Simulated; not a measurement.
# Y2Ge2F7, a composed functional: a self-consistent calculation at fixed positions

Program: an electronic-structure code (development build), plane waves with its own PAW datasets. The cell is a known structure type with other elements put in, at an estimated volume. It was generated, and needn't be a real material.

## Input

Lengths are in Å, energies in eV and positions fractional. Keys for the starting density, mixing and convergence are left out.

```yaml
crystal:
  lattice:
    - [3.589938, 4.682686, 0.0]
    - [3.589938, -4.682686, 0.0]
    - [1.002314, 0.0, -4.827243]
  atoms:
    - { symbol: "Y", position: [0.30621, 0.69379, 0.0] }
    - { symbol: "Y", position: [0.69379, 0.30621, 0.0] }
    - { symbol: Ge, position: [0.21759, 0.21759, 0.5868] }
    - { symbol: Ge, position: [0.78241, 0.78241, 0.4132] }
    - { symbol: F, position: [0.0, 0.0, 0.5] }
    - { symbol: F, position: [0.3794, 0.3794, 0.2847] }
    - { symbol: F, position: [0.6206, 0.6206, 0.7153] }
    - { symbol: F, position: [0.38491, 0.08649, 0.7774] }
    - { symbol: F, position: [0.91351, 0.61509, 0.2226] }
    - { symbol: F, position: [0.61509, 0.91351, 0.2226] }
    - { symbol: F, position: [0.08649, 0.38491, 0.7774] }
kpoints:
  mp_grid: { grid: [3, 3, 4], shift: [0.0, 0.0, 0.0] }
magnetization:
  spin_polarized: false
scf:
  occupations: { method: fermi_dirac }
  lower_state_search: "off"
hamiltonian:
  pseudopotentials: { kind: paw }
  xc: { exchange: slater, correlation: pbe }
basis:
  ecutwfc: 420
```

## Result

- Free energy: -21250.3955 eV per cell, -1931.8541 eV per atom (its zero depends on the PAW datasets)
- Energy extrapolated to zero smearing: -21250.2563 eV per cell
- Valence electrons: 99
- k-points at the start of the run: 14
- Spin: not polarised

Electrons near each atom are the smooth valence density's integral over a sphere (radii in Å: Y 1.40, Ge 1.40, F 0.96). The spheres may overlap, only waves up to 11 Å⁻¹ are summed, and the values aren't ionic charges.

| Atom | Electrons |
|---|---|
| Y 1 | 8.98 |
| Y 2 | 8.98 |
| Ge 3 | 15.82 |
| Ge 4 | 15.82 |
| F 5 | 6.91 |
| F 6 | 6.81 |
| F 7 | 6.81 |
| F 8 | 6.79 |
| F 9 | 6.79 |
| F 10 | 6.79 |
| F 11 | 6.79 |

Long-wave Fourier components of the smooth valence density, as its integral over the cell times exp(-iG·r), in electrons:

| h k l | d, Å | Re | Im |
|---|---|---|---|
| 0 1 0 | 5.622 | -2.50 | 0.00 |
| 1 0 0 | 5.622 | -2.50 | 0.00 |
| 0 0 1 | 4.827 | -9.11 | 0.00 |
| 1 -1 0 | 4.683 | 22.6 | 0.00 |
| 0 1 1 | 3.998 | 4.63 | 0.00 |
| 1 0 1 | 3.998 | 4.63 | 0.00 |
| 1 1 0 | 3.515 | -22.8 | 0.00 |
| 0 1 -1 | 3.400 | -27.2 | 0.00 |
| 1 0 -1 | 3.400 | -27.2 | 0.00 |
| 1 -1 1 | 3.361 | -35.4 | 0.00 |
| 1 -1 -1 | 3.361 | -35.4 | 0.00 |
| 1 1 1 | 3.164 | 35.7 | 0.00 |
| 1 -2 0 | 2.853 | 8.24 | 0.00 |
| 2 -1 0 | 2.853 | 8.24 | 0.00 |

This state isn't known to be the ground state.
